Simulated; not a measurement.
# Bi2Te2S, PBEsol: a self-consistent calculation at fixed positions

Program: an electronic-structure code (development build), plane waves with its own PAW datasets. The cell is strained, with displaced atoms. It was generated, and needn't be a real material.

## Input

Lengths are in Å, energies in eV and positions fractional. Keys for the starting density, mixing and convergence are left out.

```yaml
crystal:
  lattice:
    - [4.406086, 0.030401, 0.047335]
    - [-2.176716, 3.706603, 0.003067]
    - [-2.083724, 1.297493, 10.274572]
  atoms:
    - { symbol: Bi, position: [0.151962, 0.93576, 0.323073] }
    - { symbol: Bi, position: [0.951376, 0.136369, 0.679918] }
    - { symbol: Te, position: [0.693049, 0.265812, 0.121989] }
    - { symbol: Te, position: [0.330488, 0.737775, 0.855495] }
    - { symbol: S, position: [0.456865, 0.453625, 0.525775] }
kpoints:
  mp_grid: { grid: [5, 5, 2], shift: [0.0, 0.0, 0.5] }
magnetization:
  spin_polarized: false
scf:
  occupations: { method: fermi_dirac }
  lower_state_search: "off"
hamiltonian:
  pseudopotentials: { kind: paw }
  xc: pbesol
basis:
  ecutwfc: 420
```

## Result

- Free energy: -39172.5906 eV per cell, -7834.5181 eV per atom (its zero depends on the PAW datasets)
- Energy extrapolated to zero smearing: -39172.5880 eV per cell
- Valence electrons: 68
- k-points at the start of the run: 25
- Spin: not polarised

Electrons near each atom are the smooth valence density's integral over a sphere (radii in Å: Bi 1.40, Te 1.40, S 1.32). The spheres may overlap, only waves up to 11 Å⁻¹ are summed, and the values aren't ionic charges.

| Atom | Electrons |
|---|---|
| Bi 1 | 12.57 |
| Bi 2 | 12.69 |
| Te 3 | 13.93 |
| Te 4 | 14.02 |
| S 5 | 5.16 |

Long-wave Fourier components of the smooth valence density, as its integral over the cell times exp(-iG·r), in electrons:

| h k l | d, Å | Re | Im |
|---|---|---|---|
| 0 0 1 | 10.287 | 2.56 | 2.47 |
| 0 0 2 | 5.143 | -12.8 | -1.58 |
| 1 0 0 | 3.797 | 2.03 | -5.25 |
| 1 -1 -1 | 3.735 | 5.65 | -1.08 |
| 0 1 0 | 3.688 | 9.62 | -4.34 |
| 1 0 -1 | 3.680 | -14.3 | 3.40 |
| 1 -1 0 | 3.670 | -9.74 | 0.60 |
| 0 1 1 | 3.629 | -10.6 | -1.30 |
| 1 0 1 | 3.454 | -3.37 | 5.49 |
| 0 0 3 | 3.429 | -2.06 | -2.53 |
| 1 -1 -2 | 3.371 | -1.56 | -0.19 |
| 0 1 -1 | 3.334 | 1.66 | 3.54 |
| 1 -1 1 | 3.232 | -38.4 | 2.15 |
| 1 0 -2 | 3.208 | -34.4 | 6.78 |

This state isn't known to be the ground state.
